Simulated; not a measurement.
# Mg2I4, a composed functional: a self-consistent calculation at fixed positions

Program: an electronic-structure code (development build), plane waves with its own PAW datasets. The cell is strained, with displaced atoms. It was generated, and needn't be a real material.

## Input

Lengths are in Å, energies in eV and positions fractional. Keys for the starting density, mixing and convergence are left out.

```yaml
crystal:
  lattice:
    - [6.04129, 3.532319, 0.002355]
    - [-2.041143, 3.579741, -0.02766]
    - [0.02494, -0.038678, 6.840992]
  atoms:
    - { symbol: Mg, position: [0.037667, 0.03981, 0.995035] }
    - { symbol: Mg, position: [0.50651, 0.483834, 0.977031] }
    - { symbol: I, position: [0.169319, 0.448442, 0.225914] }
    - { symbol: I, position: [0.706945, 0.979243, 0.290867] }
    - { symbol: I, position: [0.330187, 0.953793, 0.738439] }
    - { symbol: I, position: [0.816484, 0.508865, 0.704611] }
kpoints:
  mp_grid: { grid: [3, 5, 3], shift: [0.0, 0.5, 0.5] }
magnetization:
  spin_polarized: false
scf:
  occupations: { method: fermi_dirac }
  lower_state_search: "off"
hamiltonian:
  pseudopotentials: { kind: paw }
  xc: { exchange: rpbe, correlation: pbe }
basis:
  ecutwfc: 420
```

## Result

- Free energy: -33946.2748 eV per cell, -5657.7125 eV per atom (its zero depends on the PAW datasets)
- Energy extrapolated to zero smearing: -33946.2748 eV per cell
- Valence electrons: 88
- k-points at the start of the run: 23
- Spin: not polarised

Electrons near each atom are the smooth valence density's integral over a sphere (radii in Å: Mg 1.40, I 1.40). The spheres may overlap, only waves up to 11 Å⁻¹ are summed, and the values aren't ionic charges.

| Atom | Electrons |
|---|---|
| Mg 1 | 8.92 |
| Mg 2 | 8.73 |
| I 3 | 15.22 |
| I 4 | 15.11 |
| I 5 | 15.18 |
| I 6 | 15.13 |

Long-wave Fourier components of the smooth valence density, as its integral over the cell times exp(-iG·r), in electrons:

| h k l | d, Å | Re | Im |
|---|---|---|---|
| 1 0 0 | 6.998 | 1.91 | 0.31 |
| 0 0 1 | 6.840 | 11.0 | 1.57 |
| 1 0 1 | 4.894 | 1.65 | -14.7 |
| 1 0 -1 | 4.890 | -0.17 | -4.27 |
| 0 1 0 | 4.120 | -0.15 | -0.86 |
| 1 1 0 | 3.567 | -6.69 | -6.26 |
| 0 1 -1 | 3.551 | 3.71 | -2.79 |
| 1 -1 0 | 3.534 | -1.04 | 2.94 |
| 0 1 1 | 3.509 | -8.11 | -5.12 |
| 2 0 0 | 3.499 | -15.6 | -1.49 |
| 0 0 2 | 3.420 | -26.8 | -2.94 |
| 1 1 -1 | 3.178 | -21.3 | -7.13 |
| 1 -1 1 | 3.155 | 53.3 | -5.20 |
| 1 1 1 | 3.149 | 50.5 | 5.11 |

This state isn't known to be the ground state.
